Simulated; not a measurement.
# Tl3Cl3ScRh3B, r2SCAN: a self-consistent calculation at fixed positions

Program: an electronic-structure code (development build), plane waves with its own PAW datasets. The cell is a stack of two films. It was generated, and needn't be a real material.

## Input

Lengths are in Å, energies in eV and positions fractional. Keys for the starting density, mixing and convergence are left out.

```yaml
crystal:
  lattice:
    - [4.141358, 0.027248, 0.040309]
    - [-0.027248, -4.091177, -0.150345]
    - [0.159269, 0.594051, 15.960271]
  atoms:
    - { symbol: Tl, position: [0.194125, 0.160866, 0.177263] }
    - { symbol: Tl, position: [0.197393, 0.246771, 0.410144] }
    - { symbol: Tl, position: [0.20495, 0.207307, 0.641454] }
    - { symbol: Cl, position: [0.739328, 0.677633, 0.063998] }
    - { symbol: Cl, position: [0.730248, 0.661302, 0.28826] }
    - { symbol: Cl, position: [0.802774, 0.684027, 0.513506] }
    - { symbol: Sc, position: [0.703434, 0.916299, 0.91419] }
    - { symbol: Rh, position: [0.164228, 0.280152, 0.913139] }
    - { symbol: Rh, position: [0.166562, 0.808099, 0.764272] }
    - { symbol: Rh, position: [0.633383, 0.310698, 0.766663] }
    - { symbol: B, position: [0.159403, 0.33028, 0.757318] }
kpoints:
  mp_grid: { grid: [4, 5, 2], shift: [0.5, 0.0, 0.0] }
magnetization:
  spin_polarized: false
scf:
  occupations: { method: fermi_dirac }
  lower_state_search: "off"
hamiltonian:
  pseudopotentials: { kind: paw }
  xc: r2scan
basis:
  ecutwfc: 500
```

## Result

- Free energy: -59173.3114 eV per cell, -5379.3919 eV per atom (its zero depends on the PAW datasets)
- Energy extrapolated to zero smearing: -59173.2492 eV per cell
- Valence electrons: 125
- k-points at the start of the run: 20
- Spin: not polarised

Electrons near each atom are the smooth valence density's integral over a sphere (radii in Å: Tl 1.40, Cl 1.28, Sc 1.40, Rh 1.40, B 1.15). The spheres may overlap, only waves up to 11 Å⁻¹ are summed, and the values aren't ionic charges.

| Atom | Electrons |
|---|---|
| Tl 1 | 11.10 |
| Tl 2 | 11.12 |
| Tl 3 | 11.56 |
| Cl 4 | 6.18 |
| Cl 5 | 6.16 |
| Cl 6 | 6.16 |
| Sc 7 | 9.50 |
| Rh 8 | 16.16 |
| Rh 9 | 16.49 |
| Rh 10 | 16.43 |
| B 11 | 3.70 |

Long-wave Fourier components of the smooth valence density, as its integral over the cell times exp(-iG·r), in electrons:

| h k l | d, Å | Re | Im |
|---|---|---|---|
| 0 0 1 | 15.925 | 11.6 | 33.3 |
| 0 0 2 | 7.963 | -21.3 | 16.4 |
| 0 0 3 | 5.309 | -9.53 | -9.85 |
| 1 0 0 | 4.141 | 12.5 | -18.2 |
| 0 1 0 | 4.082 | 3.78 | -22.6 |
| 0 1 -1 | 4.027 | -2.13 | -1.56 |
| 1 0 1 | 4.026 | 5.32 | 3.82 |
| 1 0 -1 | 3.989 | -6.85 | 4.35 |
| 0 0 4 | 3.981 | 5.27 | 15.2 |
| 0 1 1 | 3.886 | 11.1 | 1.82 |
| 0 1 -2 | 3.747 | -5.23 | 4.94 |
| 1 0 2 | 3.702 | 2.20 | 8.72 |
| 1 0 -2 | 3.645 | 5.19 | 6.76 |
| 0 1 2 | 3.529 | 2.98 | 1.72 |

This state isn't known to be the ground state.
